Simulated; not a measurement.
# CrO2H, r2SCAN: a self-consistent calculation at fixed positions

Program: an electronic-structure code (development build), plane waves with its own PAW datasets. The cell is strained, with displaced atoms. It was generated, and needn't be a real material.

## Input

Lengths are in Å, energies in eV and positions fractional. Keys for the starting density, mixing and convergence are left out.

```yaml
crystal:
  lattice:
    - [2.838917, -0.022792, -0.002788]
    - [-1.439197, 2.54012, -0.01615]
    - [-1.430209, 0.823994, 4.412396]
  atoms:
    - { symbol: Cr, position: [0.994283, 0.983215, 0.996244] }
    - { symbol: O, position: [0.594974, 0.365652, 0.828795] }
    - { symbol: O, position: [0.425468, 0.59001, 0.273523] }
    - { symbol: H, position: [0.518166, 0.514045, 0.463643] }
kpoints:
  mp_grid: { grid: [7, 7, 4], shift: [0.0, 0.0, 0.5] }
magnetization:
  spin_polarized: false
scf:
  occupations: { method: fermi_dirac }
  lower_state_search: "off"
hamiltonian:
  pseudopotentials: { kind: paw }
  xc: r2scan
basis:
  ecutwfc: 500
```

## Result

- Free energy: -4535.1468 eV per cell, -1133.7867 eV per atom (its zero depends on the PAW datasets)
- Energy extrapolated to zero smearing: -4535.0890 eV per cell
- Valence electrons: 27
- k-points at the start of the run: 98
- Spin: not polarised

Electrons near each atom are the smooth valence density's integral over a sphere (radii in Å: Cr 1.40, O 0.95, H 0.66). The spheres may overlap, only waves up to 11 Å⁻¹ are summed, and the values aren't ionic charges.

| Atom | Electrons |
|---|---|
| Cr 1 | 14.87 |
| O 2 | 5.92 |
| O 3 | 6.06 |
| H 4 | 1.45 |

Long-wave Fourier components of the smooth valence density, as the integral over the cell of the density times exp(-iG·r), in electrons:

| h k l | d, Å | Re | Im |
|---|---|---|---|
| 0 0 1 | 4.417 | 12.3 | -0.51 |
| 0 1 0 | 2.490 | 1.77 | 0.06 |
| 1 -1 -1 | 2.447 | 0.90 | -1.45 |
| 1 0 0 | 2.414 | 0.98 | 0.76 |
| 0 1 1 | 2.351 | 11.8 | 0.40 |
| 1 -1 0 | 2.336 | 10.5 | -1.00 |
| 1 0 -1 | 2.312 | 10.5 | 0.59 |
| 0 0 2 | 2.208 | 2.38 | 4.50 |
| 0 1 -1 | 2.023 | 2.74 | -1.77 |
| 1 -1 -2 | 1.987 | 3.40 | -2.62 |
| 1 0 1 | 1.966 | 3.25 | 1.97 |
| 1 -1 1 | 1.820 | 10.2 | -3.04 |
| 0 1 2 | 1.817 | 9.92 | -1.67 |
| 1 0 -2 | 1.810 | 9.99 | 2.99 |

This state isn't known to be the ground state. Spin polarisation was switched off, and a magnetic state may lie much lower.
